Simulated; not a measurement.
# MnCl2, a composed functional: a self-consistent calculation at fixed positions

Program: an electronic-structure code (development build), plane waves with its own PAW datasets. The cell matches entry 9009130 of the Crystallography Open Database, at 1.027 times its volume per atom.

## Input

Lengths are in Å, energies in eV and positions fractional. Keys for the starting density, mixing and convergence are left out.

```yaml
crystal:
  lattice:
    - [1.85929769, 1.07346951, 5.87482585]
    - [-1.85929769, 1.07346951, 5.87482585]
    - [0.0, -2.14692893, 5.87482585]
  atoms:
    - { symbol: Mn, position: [0.0, 0.0, 0.0] }
    - { symbol: Cl, position: [0.25, 0.25, 0.25] }
    - { symbol: Cl, position: [0.75, 0.75, 0.75] }
kpoints:
  mp_grid: { grid: [6, 6, 6], shift: [0.0, 0.0, 0.0] }
magnetization:
  spin_polarized: false
scf:
  occupations: { method: fermi_dirac, width: 0.0255 }
  lower_state_search: "off"
hamiltonian:
  pseudopotentials: { kind: paw }
  xc: { exchange: { pbe: 0.67, slater: 0.33 }, correlation: lda }
basis:
  ecutwfc: 420
```

## Result

- Free energy: -6058.0509 eV per cell, -2019.3503 eV per atom (its zero depends on the PAW datasets)
- Energy extrapolated to zero smearing: -6058.0320 eV per cell
- Valence electrons: 29
- k-points at the start of the run: 32
- Spin: not polarised

Electrons near each atom are the smooth valence density's integral over a sphere (radii in Å: Mn 1.40, Cl 1.28). The spheres may overlap, only waves up to 11 Å⁻¹ are summed, and the values aren't ionic charges.

| Atom | Electrons |
|---|---|
| Mn 1 | 13.93 |
| Cl 2 | 6.15 |
| Cl 3 | 6.15 |

Long-wave Fourier components of the smooth valence density, as its integral over the cell times exp(-iG·r), in electrons:

| h k l | d, Å | Re | Im |
|---|---|---|---|
| 1 1 1 | 5.875 | 13.3 | 0.00 |
| 0 0 1 | 3.168 | 10.7 | 0.00 |
| 0 1 0 | 3.168 | 10.7 | 0.00 |
| 1 0 0 | 3.168 | 10.7 | 0.00 |
| 1 1 0 | 3.025 | 3.36 | 0.00 |
| 0 1 1 | 3.025 | 3.36 | 0.00 |
| 1 0 1 | 3.025 | 3.36 | 0.00 |
| 2 2 2 | 2.937 | 3.49 | 0.00 |
| 1 1 2 | 2.600 | 14.9 | 0.00 |
| 1 2 1 | 2.600 | 14.9 | 0.00 |
| 2 1 1 | 2.600 | 14.9 | 0.00 |
| 2 2 1 | 2.377 | 8.78 | 0.00 |
| 2 1 2 | 2.377 | 8.78 | 0.00 |
| 1 2 2 | 2.377 | 8.78 | 0.00 |

This state isn't known to be the ground state.
